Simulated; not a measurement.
# MnN2Cl2, r2SCAN: a self-consistent calculation at fixed positions

Program: an electronic-structure code (development build), plane waves with its own PAW datasets. The cell is a known structure type with other elements put in, at an estimated volume. It was generated, and needn't be a real material.

## Input

Lengths are in Å, energies in eV and positions fractional. Keys for the starting density, mixing and convergence are left out.

```yaml
crystal:
  lattice:
    - [3.917859, 3.970919, 0.0]
    - [3.917859, -3.970919, 0.0]
    - [0.0, 0.0, -3.793573]
  atoms:
    - { symbol: Mn, position: [0.0, 0.0, 0.0] }
    - { symbol: "N", position: [0.25, 0.75, 0.0] }
    - { symbol: "N", position: [0.75, 0.25, 0.0] }
    - { symbol: Cl, position: [0.226, 0.226, 0.5] }
    - { symbol: Cl, position: [0.774, 0.774, 0.5] }
kpoints:
  mp_grid: { grid: [3, 3, 5], shift: [0.5, 0.5, 0.5] }
magnetization:
  spin_polarized: false
scf:
  occupations: { method: fermi_dirac }
  lower_state_search: "off"
hamiltonian:
  pseudopotentials: { kind: paw }
  xc: r2scan
basis:
  ecutwfc: 500
```

## Result

- Free energy: -6831.9300 eV per cell, -1366.3860 eV per atom (its zero depends on the PAW datasets)
- Energy extrapolated to zero smearing: -6831.7976 eV per cell
- Valence electrons: 39
- k-points at the start of the run: 12
- Spin: not polarised

Electrons near each atom are the smooth valence density's integral over a sphere (radii in Å: Mn 1.40, N 1.02, Cl 1.28). The spheres may overlap, only waves up to 11 Å⁻¹ are summed, and the values aren't ionic charges.

| Atom | Electrons |
|---|---|
| Mn 1 | 14.34 |
| N 2 | 4.20 |
| N 3 | 4.20 |
| Cl 4 | 6.04 |
| Cl 5 | 6.04 |

Long-wave Fourier components of the smooth valence density, as its integral over the cell times exp(-iG·r), in electrons:

| h k l | d, Å | Re | Im |
|---|---|---|---|
| 0 1 0 | 5.578 | 14.7 | 0.00 |
| 1 0 0 | 5.578 | 14.7 | 0.00 |
| 1 -1 0 | 3.971 | 13.3 | 0.00 |
| 1 1 0 | 3.918 | 10.6 | 0.00 |
| 0 0 1 | 3.794 | 10.0 | 0.00 |
| 0 1 1 | 3.137 | 9.36 | 0.00 |
| 0 1 -1 | 3.137 | 9.36 | 0.00 |
| 1 0 1 | 3.137 | 9.36 | 0.00 |
| 1 0 -1 | 3.137 | 9.36 | 0.00 |
| 0 2 0 | 2.789 | -1.87 | 0.00 |
| 2 0 0 | 2.789 | -1.87 | 0.00 |
| 1 -1 1 | 2.743 | -2.06 | 0.00 |
| 1 -1 -1 | 2.743 | -2.06 | 0.00 |
| 1 1 1 | 2.725 | 21.3 | 0.00 |

This state isn't known to be the ground state.
